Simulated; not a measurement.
# Hg6Se4Cl4, r2SCAN: a self-consistent calculation at fixed positions

Program: an electronic-structure code (development build), plane waves with its own PAW datasets. The cell is a known structure type with other elements put in, then strained and with its atoms displaced. It was generated, and needn't be a real material.

## Input

Lengths are in Å, energies in eV and positions fractional. Keys for the starting density, mixing and convergence are left out.

```yaml
crystal:
  lattice:
    - [-4.479607, 4.55265, 4.79844]
    - [4.393267, -4.534616, 4.694066]
    - [4.673587, 4.728597, -4.780406]
  atoms:
    - { symbol: Hg, position: [0.267662, 0.558636, 0.314814] }
    - { symbol: Hg, position: [0.737171, 0.944269, 0.208601] }
    - { symbol: Hg, position: [0.308418, 0.248787, 0.572771] }
    - { symbol: Hg, position: [0.199541, 0.762081, 0.934753] }
    - { symbol: Hg, position: [0.550504, 0.312337, 0.26366] }
    - { symbol: Hg, position: [0.960032, 0.203834, 0.762933] }
    - { symbol: Se, position: [0.552719, 0.56341, 0.563043] }
    - { symbol: Se, position: [0.505694, 0.008367, 0.949659] }
    - { symbol: Se, position: [0.969066, 0.497875, 0.014729] }
    - { symbol: Se, position: [0.992006, 0.946777, 0.492449] }
    - { symbol: Cl, position: [0.00289, 0.038294, 0.016895] }
    - { symbol: Cl, position: [0.493614, 0.970296, 0.447589] }
    - { symbol: Cl, position: [0.475125, 0.502208, 0.006766] }
    - { symbol: Cl, position: [0.997255, 0.472805, 0.505517] }
kpoints:
  mp_grid: { grid: [3, 3, 3], shift: [0.5, 0.5, 0.0] }
magnetization:
  spin_polarized: false
scf:
  occupations: { method: fermi_dirac }
  lower_state_search: "off"
hamiltonian:
  pseudopotentials: { kind: paw }
  xc: r2scan
basis:
  ecutwfc: 500
```

## Result

- Free energy: -109220.8984 eV per cell, -7801.4927 eV per atom (its zero depends on the PAW datasets)
- Energy extrapolated to zero smearing: -109220.8984 eV per cell
- Valence electrons: 212
- k-points at the start of the run: 14
- Spin: not polarised

Electrons near each atom are the smooth valence density's integral over a sphere (radii in Å: Hg 1.40, Se 1.40, Cl 1.28). The spheres may overlap, only waves up to 11 Å⁻¹ are summed, and the values aren't ionic charges.

| Atom | Electrons |
|---|---|
| Hg 1 | 18.58 |
| Hg 2 | 18.51 |
| Hg 3 | 18.43 |
| Hg 4 | 18.42 |
| Hg 5 | 18.51 |
| Hg 6 | 18.58 |
| Se 7 | 14.99 |
| Se 8 | 14.92 |
| Se 9 | 15.01 |
| Se 10 | 15.01 |
| Cl 11 | 6.17 |
| Cl 12 | 6.17 |
| Cl 13 | 6.17 |
| Cl 14 | 6.16 |

Long-wave Fourier components of the smooth valence density, as its integral over the cell times exp(-iG·r), in electrons:

| h k l | d, Å | Re | Im |
|---|---|---|---|
| 1 0 0 | 6.648 | -3.26 | -16.0 |
| 0 0 1 | 6.622 | -1.52 | -13.3 |
| 0 1 -1 | 6.619 | -0.58 | 10.0 |
| 1 0 -1 | 6.616 | -1.87 | -18.6 |
| 0 1 0 | 6.493 | 0.00 | -12.9 |
| 1 -1 0 | 6.348 | 1.82 | 19.3 |
| 1 1 -1 | 4.746 | -55.6 | -0.65 |
| 1 -1 1 | 4.638 | -52.5 | 3.02 |
| 1 -1 -1 | 4.530 | -56.2 | -1.12 |
| 1 1 -2 | 3.877 | -9.80 | -36.7 |
| 0 1 -2 | 3.848 | 16.4 | 21.0 |
| 1 1 0 | 3.838 | 14.5 | 26.2 |
| 1 0 1 | 3.835 | 21.9 | 28.3 |
| 2 0 -1 | 3.831 | 14.7 | -29.7 |

This state isn't known to be the ground state.
